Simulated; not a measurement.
# SO4Zn, a composed functional: a self-consistent calculation at fixed positions

Program: an electronic-structure code (development build), plane waves with its own PAW datasets. The cell matches entry 1539120 of the Crystallography Open Database, at 1.000 times its volume per atom.

## Input

Lengths are in Å, energies in eV and positions fractional. Keys for the starting density, mixing and convergence are left out.

```yaml
crystal:
  lattice:
    - [0.0, 3.588226, 3.588226]
    - [3.588226, 0.0, 3.588226]
    - [3.588226, 3.588226, 0.0]
  atoms:
    - { symbol: S, position: [0.0, 0.0, 0.0] }
    - { symbol: O, position: [0.88, 0.88, 0.88] }
    - { symbol: O, position: [0.88, 0.88, 0.36] }
    - { symbol: O, position: [0.36, 0.88, 0.88] }
    - { symbol: O, position: [0.88, 0.36, 0.88] }
    - { symbol: Zn, position: [0.75, 0.75, 0.75] }
kpoints:
  mp_grid: { grid: [3, 3, 3], shift: [0, 0, 0] }
magnetization:
  spin_polarized: false
scf:
  occupations: { method: fermi_dirac, width: 0.1274 }
hamiltonian:
  pseudopotentials: { kind: paw }
  xc: { preset: r2scan0, exx: 0.373 }
basis:
  ecutwfc: 500
```

## Result

The hybrid ran on the mesh above. Its free energy and density were then corrected to a 4×4×4 mesh, by adding the change that an r2SCAN run showed between the two meshes.

- Free energy: -6495.6035 eV per cell, -1082.6006 eV per atom (its zero depends on the PAW datasets)
- Valence electrons: 42
- k-points at the start of the run: 4
- Spin: not polarised

Electrons near each atom are the smooth valence density's integral over a sphere (radii in Å: S 1.32, O 0.95, Zn 1.40). The spheres may overlap, only waves up to 11 Å⁻¹ are summed, and the values aren't ionic charges.

| Atom | Electrons |
|---|---|
| S 1 | 9.83 |
| O 2 | 6.17 |
| O 3 | 6.17 |
| O 4 | 6.17 |
| O 5 | 6.17 |
| Zn 6 | 15.48 |

Long-wave Fourier components of the smooth valence density, as the integral over the cell of the density times exp(-iG·r), in electrons:

| h k l | d, Å | Re | Im |
|---|---|---|---|
| 0 0 1 | 4.143 | 11.5 | 16.3 |
| 0 1 0 | 4.143 | 11.5 | 16.3 |
| 1 0 0 | 4.143 | 11.5 | 16.3 |
| 1 1 1 | 4.143 | 11.5 | -16.3 |
| 0 1 1 | 3.588 | -5.02 | 0.00 |
| 1 0 1 | 3.588 | -5.02 | 0.00 |
| 1 1 0 | 3.588 | -5.02 | 0.00 |
| 0 1 -1 | 2.537 | 9.17 | 0.00 |
| 1 0 -1 | 2.537 | 9.17 | 0.00 |
| 1 1 2 | 2.537 | 9.17 | 0.00 |
| 1 -1 0 | 2.537 | 9.17 | 0.00 |
| 1 2 1 | 2.537 | 9.17 | 0.00 |
| 2 1 1 | 2.537 | 9.17 | 0.00 |
| 0 1 2 | 2.164 | -3.67 | -1.95 |

This state isn't known to be the ground state.
